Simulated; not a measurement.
# In2Se4Tl2, a composed functional: a self-consistent calculation at fixed positions

Program: an electronic-structure code (development build), plane waves with its own PAW datasets. The cell is strained, with displaced atoms. It was generated, and needn't be a real material.

## Input

Lengths are in Å, energies in eV and positions fractional. Keys for the starting density, mixing and convergence are left out.

```yaml
crystal:
  lattice:
    - [-4.091032, 4.073438, 3.375956]
    - [4.139338, -4.024491, 3.375199]
    - [4.032903, 3.966361, -3.31819]
  atoms:
    - { symbol: In, position: [0.758014, 0.228777, 0.423162] }
    - { symbol: In, position: [0.304949, 0.801946, 0.511668] }
    - { symbol: Se, position: [0.704419, 0.178957, 0.793129] }
    - { symbol: Se, position: [0.213265, 0.287805, 0.501866] }
    - { symbol: Se, position: [0.258263, 0.791381, 0.149578] }
    - { symbol: Se, position: [0.7887, 0.651589, 0.490436] }
    - { symbol: Tl, position: [0.251681, 0.263177, 0.050556] }
    - { symbol: Tl, position: [0.728185, 0.728315, 0.974149] }
kpoints:
  mp_grid: { grid: [4, 4, 3], shift: [0.0, 0.5, 0.5] }
magnetization:
  spin_polarized: false
scf:
  occupations: { method: cold, width: 0.0163 }
  lower_state_search: "off"
hamiltonian:
  pseudopotentials: { kind: paw }
  xc:
    exchange: { pbe: { weight: 1.0, kappa: 0.964, mu: 0.2772 } }
    correlation: { pbe: { weight: 1.0, beta: 0.0602 } }
basis:
  ecutwfc: 420
```

## Result

- Free energy: -56415.6304 eV per cell, -7051.9538 eV per atom (its zero depends on the PAW datasets)
- Energy extrapolated to zero smearing: -56415.6304 eV per cell
- Valence electrons: 116
- k-points at the start of the run: 24
- Spin: not polarised

Electrons near each atom are the smooth valence density's integral over a sphere (radii in Å: In 1.40, Se 1.40, Tl 1.40). The spheres may overlap, only waves up to 11 Å⁻¹ are summed, and the values aren't ionic charges.

| Atom | Electrons |
|---|---|
| In 1 | 11.40 |
| In 2 | 11.65 |
| Se 3 | 15.15 |
| Se 4 | 14.89 |
| Se 5 | 15.16 |
| Se 6 | 14.91 |
| Tl 7 | 11.21 |
| Tl 8 | 11.18 |

Long-wave Fourier components of the smooth valence density, as the integral over the cell of the density times exp(-iG·r), in electrons:

| h k l | d, Å | Re | Im |
|---|---|---|---|
| 1 -1 0 | 5.772 | -6.16 | -2.10 |
| 0 0 1 | 5.689 | -16.0 | -4.26 |
| 0 1 0 | 5.241 | 0.74 | -1.84 |
| 1 0 0 | 5.207 | -2.60 | -0.10 |
| 1 0 -1 | 5.168 | 15.9 | 0.32 |
| 0 1 -1 | 5.133 | -5.16 | 3.39 |
| 1 -1 -1 | 4.085 | 8.04 | 2.09 |
| 1 -1 1 | 4.019 | 0.30 | 1.63 |
| 1 1 -1 | 3.375 | 12.7 | 9.58 |
| 1 -2 0 | 3.228 | -37.5 | 8.49 |
| 0 1 1 | 3.217 | 19.2 | 7.74 |
| 2 -1 -1 | 3.212 | -32.8 | 3.84 |
| 2 -1 0 | 3.204 | 17.7 | -4.02 |
| 1 0 1 | 3.192 | -23.5 | -6.41 |

This state isn't known to be the ground state.
